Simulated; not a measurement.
# Pd8As8S8, a composed functional: a self-consistent calculation at fixed positions

Program: an electronic-structure code (development build), plane waves with its own PAW datasets. The cell is disordered. It was generated, and needn't be a real material.

## Input

Lengths are in Å, energies in eV and positions fractional. Keys for the starting density, mixing and convergence are left out.

```yaml
crystal:
  lattice:
    - [7.535052, 0.932083, 0.991886]
    - [1.339127, 7.184055, 1.640504]
    - [0.126909, -0.520061, 8.309666]
  atoms:
    - { symbol: Pd, position: [0.698777, 0.331217, 0.246636] }
    - { symbol: Pd, position: [0.21319, 0.096525, 0.842441] }
    - { symbol: Pd, position: [0.841781, 0.6226, 0.061036] }
    - { symbol: Pd, position: [0.874181, 0.963758, 0.776351] }
    - { symbol: Pd, position: [0.775466, 0.327027, 0.898795] }
    - { symbol: Pd, position: [0.385216, 0.226266, 0.341939] }
    - { symbol: Pd, position: [0.483442, 0.264941, 0.656893] }
    - { symbol: Pd, position: [0.181005, 0.628792, 0.176972] }
    - { symbol: As, position: [0.761918, 0.669575, 0.710146] }
    - { symbol: As, position: [0.118423, 0.374118, 0.583761] }
    - { symbol: As, position: [0.031568, 0.336769, 0.289206] }
    - { symbol: As, position: [0.931513, 0.993298, 0.13998] }
    - { symbol: As, position: [0.263121, 0.013531, 0.169314] }
    - { symbol: As, position: [0.355603, 0.924903, 0.563671] }
    - { symbol: As, position: [0.211514, 0.681806, 0.490499] }
    - { symbol: As, position: [0.782471, 0.390449, 0.543925] }
    - { symbol: S, position: [0.564859, 0.103195, 0.029933] }
    - { symbol: S, position: [0.212344, 0.421041, 0.934855] }
    - { symbol: S, position: [0.989254, 0.019011, 0.457823] }
    - { symbol: S, position: [0.273939, 0.724745, 0.860791] }
    - { symbol: S, position: [0.585871, 0.844757, 0.260966] }
    - { symbol: S, position: [0.681304, 0.978901, 0.473882] }
    - { symbol: S, position: [0.895864, 0.670249, 0.412152] }
    - { symbol: S, position: [0.524731, 0.827258, 0.932198] }
kpoints:
  mp_grid: { grid: [3, 3, 3], shift: [0.5, 0.5, 0.0] }
magnetization:
  spin_polarized: false
scf:
  occupations: { method: fermi_dirac }
  lower_state_search: "off"
hamiltonian:
  pseudopotentials: { kind: paw }
  xc:
    exchange: { pbe: { weight: 1.0, kappa: 0.872, mu: 0.1097 } }
    correlation: pbesol
basis:
  ecutwfc: 420
```

## Result

- Free energy: -100659.8271 eV per cell, -4194.1595 eV per atom (its zero depends on the PAW datasets)
- Energy extrapolated to zero smearing: -100659.5700 eV per cell
- Valence electrons: 312
- k-points at the start of the run: 14
- Spin: not polarised

Electrons near each atom are the smooth valence density's integral over a sphere (radii in Å: Pd 1.40, As 1.40, S 1.32). The spheres may overlap, only waves up to 11 Å⁻¹ are summed, and the values aren't ionic charges.

| Atom | Electrons |
|---|---|
| Pd 1 | 17.12 |
| Pd 2 | 17.15 |
| Pd 3 | 17.06 |
| Pd 4 | 16.99 |
| Pd 5 | 17.03 |
| Pd 6 | 17.23 |
| Pd 7 | 17.03 |
| Pd 8 | 17.14 |
| As 9 | 13.88 |
| As 10 | 13.97 |
| As 11 | 14.02 |
| As 12 | 13.73 |
| As 13 | 13.91 |
| As 14 | 13.81 |
| As 15 | 13.86 |
| As 16 | 13.96 |
| S 17 | 5.10 |
| S 18 | 5.05 |
| S 19 | 5.24 |
| S 20 | 5.10 |
| S 21 | 5.17 |
| S 22 | 5.22 |
| S 23 | 5.35 |
| S 24 | 5.17 |

Long-wave Fourier components of the smooth valence density, as its integral over the cell times exp(-iG·r), in electrons:

| h k l | d, Å | Re | Im |
|---|---|---|---|
| 0 0 1 | 8.184 | -9.92 | -8.10 |
| 1 0 0 | 7.222 | 26.8 | 0.45 |
| 0 1 0 | 7.037 | 3.08 | -31.3 |
| 1 1 0 | 6.049 | -11.9 | -8.07 |
| 0 1 1 | 5.700 | 8.91 | 24.2 |
| 1 0 1 | 5.676 | -0.28 | 9.70 |
| 1 1 1 | 5.357 | 17.1 | -12.5 |
| 1 0 -1 | 5.186 | 31.1 | 28.1 |
| 0 1 -1 | 5.033 | 15.0 | 1.69 |
| 1 1 -1 | 4.486 | 2.39 | -4.77 |
| 1 -1 0 | 4.411 | -21.0 | -42.0 |
| 0 0 2 | 4.092 | -19.2 | -20.8 |
| 1 -1 -1 | 3.921 | 14.5 | -28.2 |
| 1 -1 1 | 3.846 | 14.7 | 19.9 |

This state isn't known to be the ground state.
